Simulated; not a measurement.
# Ba4CoO12W2, r2SCAN: a self-consistent calculation at fixed positions

Program: an electronic-structure code (development build), plane waves with its own PAW datasets. The cell is a crystal's, with a point defect. It was generated, and needn't be a real material.

## Input

Lengths are in Å, energies in eV and positions fractional. Keys for the starting density, mixing and convergence are left out.

```yaml
crystal:
  lattice:
    - [-4.19475, 0.099462, 4.235567]
    - [4.100097, 0.156332, 4.140914]
    - [0.05687, 8.204893, 0.255794]
  atoms:
    - { symbol: Ba, position: [0.057651, 0.518279, 0.216892] }
    - { symbol: Ba, position: [0.476669, 0.013932, 0.719977] }
    - { symbol: Ba, position: [0.952472, 0.527033, 0.770304] }
    - { symbol: Ba, position: [0.506789, 0.949877, 0.243729] }
    - { symbol: Co, position: [0.495306, 0.507797, 0.505531] }
    - { symbol: O, position: [0.265728, 0.775986, 0.500532] }
    - { symbol: O, position: [0.773288, 0.262785, 0.022578] }
    - { symbol: O, position: [0.010197, 0.984558, 0.220349] }
    - { symbol: O, position: [0.513586, 0.517509, 0.749047] }
    - { symbol: O, position: [0.275219, 0.710641, 0.98343] }
    - { symbol: O, position: [0.744948, 0.245142, 0.511044] }
    - { symbol: O, position: [0.012756, 0.049695, 0.765158] }
    - { symbol: O, position: [0.513203, 0.489602, 0.248953] }
    - { symbol: O, position: [0.263234, 0.256457, 0.997075] }
    - { symbol: O, position: [0.774739, 0.785773, 0.489845] }
    - { symbol: O, position: [0.271376, 0.222327, 0.490606] }
    - { symbol: O, position: [0.70795, 0.75028, 0.000225] }
    - { symbol: W, position: [0.027695, 0.9971, 0.494435] }
    - { symbol: W, position: [0.493797, 0.508224, 0.985782] }
kpoints:
  mp_grid: { grid: [3, 3, 3], shift: [0.5, 0.0, 0.5] }
magnetization:
  spin_polarized: false
scf:
  occupations: { method: fermi_dirac, width: 0.0474 }
  lower_state_search: "off"
hamiltonian:
  pseudopotentials: { kind: paw }
  xc: r2scan
total_charge: 1
basis:
  ecutwfc: 500
```

## Result

- Free energy: -56623.6428 eV per cell, -2980.1917 eV per atom (its zero depends on the PAW datasets)
- Energy extrapolated to zero smearing: -56623.5731 eV per cell
- Valence electrons: 156
- k-points at the start of the run: 14
- Spin: not polarised

Electrons near each atom are the smooth valence density's integral over a sphere (radii in Å: Ba 1.40, Co 1.39, O 0.95, W 1.40). The spheres may overlap, only waves up to 11 Å⁻¹ are summed, and the values aren't ionic charges.

| Atom | Electrons |
|---|---|
| Ba 1 | 7.38 |
| Ba 2 | 7.38 |
| Ba 3 | 7.36 |
| Ba 4 | 7.37 |
| Co 5 | 16.30 |
| O 6 | 5.73 |
| O 7 | 5.45 |
| O 8 | 5.42 |
| O 9 | 5.73 |
| O 10 | 5.82 |
| O 11 | 5.56 |
| O 12 | 5.43 |
| O 13 | 5.59 |
| O 14 | 5.56 |
| O 15 | 5.64 |
| O 16 | 5.67 |
| O 17 | 5.66 |
| W 18 | 12.47 |
| W 19 | 13.25 |

Long-wave Fourier components of the smooth valence density, as its integral over the cell times exp(-iG·r), in electrons:

| h k l | d, Å | Re | Im |
|---|---|---|---|
| 0 0 1 | 8.193 | -12.7 | 0.83 |
| 1 0 0 | 5.958 | -18.8 | -3.96 |
| 0 1 0 | 5.821 | -14.3 | 3.82 |
| 1 0 1 | 4.897 | -4.31 | -0.11 |
| 0 1 1 | 4.870 | -10.0 | -1.85 |
| 1 0 -1 | 4.744 | -0.81 | 2.91 |
| 0 1 -1 | 4.630 | -14.4 | 1.97 |
| 1 1 0 | 4.181 | 32.5 | -5.52 |
| 1 -1 0 | 4.146 | 32.8 | 1.38 |
| 0 0 2 | 4.096 | 32.7 | -2.60 |
| 1 1 1 | 3.821 | -8.49 | 0.31 |
| 1 -1 -1 | 3.722 | -14.9 | 5.99 |
| 1 -1 1 | 3.678 | -9.19 | 7.08 |
| 1 1 -1 | 3.634 | -17.4 | -0.94 |

This state isn't known to be the ground state.
